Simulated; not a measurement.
# Ag2Bi4Ni2, PBE with spin-orbit coupling: a self-consistent calculation at fixed positions

Program: an electronic-structure code (development build), plane waves with its own PAW datasets. The cell is a known structure type with other elements put in, at an estimated volume. It was generated, and needn't be a real material.

## Input

Lengths are in Å, energies in eV and positions fractional. Keys for the starting density, mixing and convergence are left out.

```yaml
crystal:
  lattice:
    - [0.0, 6.248418, 0.0]
    - [6.248418, 0.0, 0.0]
    - [3.124209, 3.124209, -5.638893]
  atoms:
    - { symbol: Ag, position: [0.0, 0.0, 0.0] }
    - { symbol: Ag, position: [0.75, 0.25, 0.5] }
    - { symbol: Bi, position: [0.375, 0.395, 0.75] }
    - { symbol: Bi, position: [0.605, 0.125, 0.25] }
    - { symbol: Bi, position: [0.875, 0.855, 0.75] }
    - { symbol: Bi, position: [0.145, 0.625, 0.25] }
    - { symbol: Ni, position: [0.5, 0.5, 0.0] }
    - { symbol: Ni, position: [0.25, 0.75, 0.5] }
kpoints:
  mp_grid: { grid: [4, 4, 3], shift: [0.0, 0.0, 0.5] }
magnetization:
  noncollinear: true
  spin_orbit: true
scf:
  occupations: { method: fermi_dirac }
hamiltonian:
  pseudopotentials: { kind: paw_fr }
  xc: pbe
basis:
  ecutwfc: 420
```

## Result

- Free energy: -76615.9561 eV per cell, -9576.9945 eV per atom (its zero depends on the PAW datasets)
- Energy extrapolated to zero smearing: -76615.8549 eV per cell
- Valence electrons: 134
- k-points at the start of the run: 17
- Spin: spinor wavefunctions, with every site's spin moment under 0.01 μB

Electrons near each atom are the smooth valence density's integral over a sphere (radii in Å: Ag 1.40, Bi 1.40, Ni 1.38). The spheres may overlap, only waves up to 11 Å⁻¹ are summed, and the values aren't ionic charges.

| Atom | Electrons |
|---|---|
| Ag 1 | 18.22 |
| Ag 2 | 18.22 |
| Bi 3 | 12.98 |
| Bi 4 | 12.98 |
| Bi 5 | 12.98 |
| Bi 6 | 12.98 |
| Ni 7 | 17.64 |
| Ni 8 | 17.64 |

Long-wave Fourier components of the smooth valence density, as its integral over the cell times exp(-iG·r), in electrons:

| h k l | d, Å | Re | Im |
|---|---|---|---|
| 0 1 0 | 5.466 | -1.96 | 1.96 |
| 0 1 1 | 5.466 | -1.96 | -1.96 |
| 1 0 0 | 5.466 | -1.96 | -1.96 |
| 1 0 1 | 5.466 | -1.96 | 1.96 |
| 1 1 0 | 3.478 | 56.7 | 36.1 |
| 1 -1 1 | 3.478 | 56.8 | 36.1 |
| 1 -1 -1 | 3.478 | 56.8 | -36.1 |
| 1 1 2 | 3.478 | 56.8 | -36.1 |
| 0 1 2 | 3.221 | 0.67 | -0.67 |
| 0 1 -1 | 3.221 | 0.67 | 0.67 |
| 1 0 2 | 3.221 | 0.67 | 0.67 |
| 1 0 -1 | 3.221 | 0.67 | -0.67 |
| 0 2 1 | 3.124 | 21.2 | 0.00 |
| 2 0 1 | 3.124 | 21.2 | 0.00 |

This state isn't known to be the ground state.
